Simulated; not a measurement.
# Ir2Ga2, PBE: a self-consistent calculation at fixed positions

Program: an electronic-structure code (development build), plane waves with its own PAW datasets. The cell is strained, with displaced atoms. It was generated, and needn't be a real material.

## Input

Lengths are in Å, energies in eV and positions fractional. Keys for the starting density, mixing and convergence are left out.

```yaml
crystal:
  lattice:
    - [6.029724, 0.000925, 0.026655]
    - [0.000463, 3.011455, -0.032144]
    - [0.013327, -0.032144, 3.042405]
  atoms:
    - { symbol: Ir, position: [0.251559, 0.442898, 0.445332], spin: 1, spin_axis: [1.0, 0.0, 0.0] }
    - { symbol: Ir, position: [0.765626, 0.645247, 0.583163], spin: 1, spin_axis: [1.0, 0.0, 0.0] }
    - { symbol: Ga, position: [0.97964, 0.862734, 0.129965] }
    - { symbol: Ga, position: [0.53, 0.955477, 0.928282] }
kpoints:
  mp_grid: { grid: [3, 6, 6], shift: [0.0, 0.0, 0.0] }
magnetization:
  noncollinear: true
  spin_orbit: false
  spin_spiral: { q: [0.0, 0.0, 0.0] }
scf:
  occupations: { method: gaussian, width: 0.0872 }
hamiltonian:
  pseudopotentials: { kind: paw }
  xc: pbe
basis:
  ecutwfc: 420
```

## Result

- Free energy: -31432.2882 eV per cell, -7858.0720 eV per atom (its zero depends on the PAW datasets)
- Energy extrapolated to zero smearing: -31432.2858 eV per cell
- Valence electrons: 60
- k-points at the start of the run: 56
- Spin: spinor wavefunctions, with every site's spin moment under 0.01 μB

Electrons near each atom are the smooth valence density's integral over a sphere (radii in Å: Ir 1.40, Ga 1.40). The spheres may overlap, only waves up to 11 Å⁻¹ are summed, and the values aren't ionic charges.

| Atom | Electrons |
|---|---|
| Ir 1 | 16.07 |
| Ir 2 | 17.06 |
| Ga 3 | 13.73 |
| Ga 4 | 13.22 |

Long-wave Fourier components of the smooth valence density, as its integral over the cell times exp(-iG·r), in electrons:

| h k l | d, Å | Re | Im |
|---|---|---|---|
| 1 0 0 | 6.029 | 1.43 | 3.60 |
| 0 0 1 | 3.042 | -3.85 | -1.01 |
| 2 0 0 | 3.015 | -2.65 | 1.11 |
| 0 1 0 | 3.011 | -0.81 | 14.0 |
| 1 0 1 | 2.725 | -9.98 | -6.58 |
| 1 0 -1 | 2.706 | 5.01 | 12.2 |
| 1 1 0 | 2.694 | -14.5 | 10.0 |
| 1 -1 0 | 2.693 | 8.51 | 0.34 |
| 0 1 -1 | 2.163 | 19.0 | 3.60 |
| 2 0 1 | 2.151 | 24.4 | -5.54 |
| 2 0 -1 | 2.132 | 20.2 | 0.86 |
| 2 1 0 | 2.131 | 19.1 | 2.20 |
| 2 -1 0 | 2.130 | 22.4 | -6.71 |
| 0 1 1 | 2.118 | 18.2 | 2.99 |

This state isn't known to be the ground state.
